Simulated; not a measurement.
# Sb, r2SCAN: a self-consistent calculation at fixed positions

Program: an electronic-structure code (development build), plane waves with its own PAW datasets. The system is an isolated atom, molecule or cluster in a periodic box.

## Input

Lengths are in Å, energies in eV and positions fractional. Keys for the starting density, mixing and convergence are left out.

```yaml
crystal:
  lattice:
    - [10.998181, 0.0, 0.0]
    - [0.0, 8.352312, 0.0]
    - [0.0, 0.0, 11.557107]
  atoms:
    - { symbol: Sb, position: [0.737341, 0.239718, 0.746207] }
kpoints:
  mp_grid: { grid: [1, 1, 1], shift: [0.0, 0.0, 0.0] }
magnetization:
  spin_polarized: false
scf:
  occupations: { method: methfessel_paxton, width: 0.0322 }
  lower_state_search: "off"
hamiltonian:
  pseudopotentials: { kind: paw }
  xc: r2scan
basis:
  ecutwfc: 500
```

## Result

- Free energy: -6494.6073 eV per cell, -6494.6073 eV per atom (its zero depends on the PAW datasets)
- Energy extrapolated to zero smearing: -6494.6005 eV per cell
- Valence electrons: 15
- k-points at the start of the run: 1
- Spin: not polarised

Electrons near each atom are the smooth valence density's integral over a sphere (radii in Å: Sb 1.40). The spheres may overlap, only waves up to 11 Å⁻¹ are summed, and the values aren't ionic charges.

| Atom | Electrons |
|---|---|
| Sb 1 | 12.78 |

Long-wave Fourier components of the smooth valence density, as its integral over the cell times exp(-iG·r), in electrons:

| h k l | d, Å | Re | Im |
|---|---|---|---|
| 0 0 1 | 11.557 | -0.34 | 14.3 |
| 1 0 0 | 10.998 | -1.13 | 14.2 |
| 0 1 0 | 8.352 | 0.89 | -13.7 |
| 1 0 1 | 7.967 | -13.5 | -1.40 |
| 1 0 -1 | 7.967 | 13.6 | 0.76 |
| 0 1 1 | 6.769 | 13.1 | 1.16 |
| 0 1 -1 | 6.769 | -13.2 | -0.54 |
| 1 1 0 | 6.652 | 13.0 | 1.88 |
| 1 -1 0 | 6.652 | -13.1 | -0.20 |
| 0 0 2 | 5.779 | -12.6 | -0.60 |
| 1 1 1 | 5.765 | -2.10 | 12.4 |
| 1 1 -1 | 5.765 | 1.51 | -12.5 |
| 1 -1 1 | 5.765 | 0.49 | -12.6 |
| 1 -1 -1 | 5.765 | 0.11 | 12.6 |

This state isn't known to be the ground state.
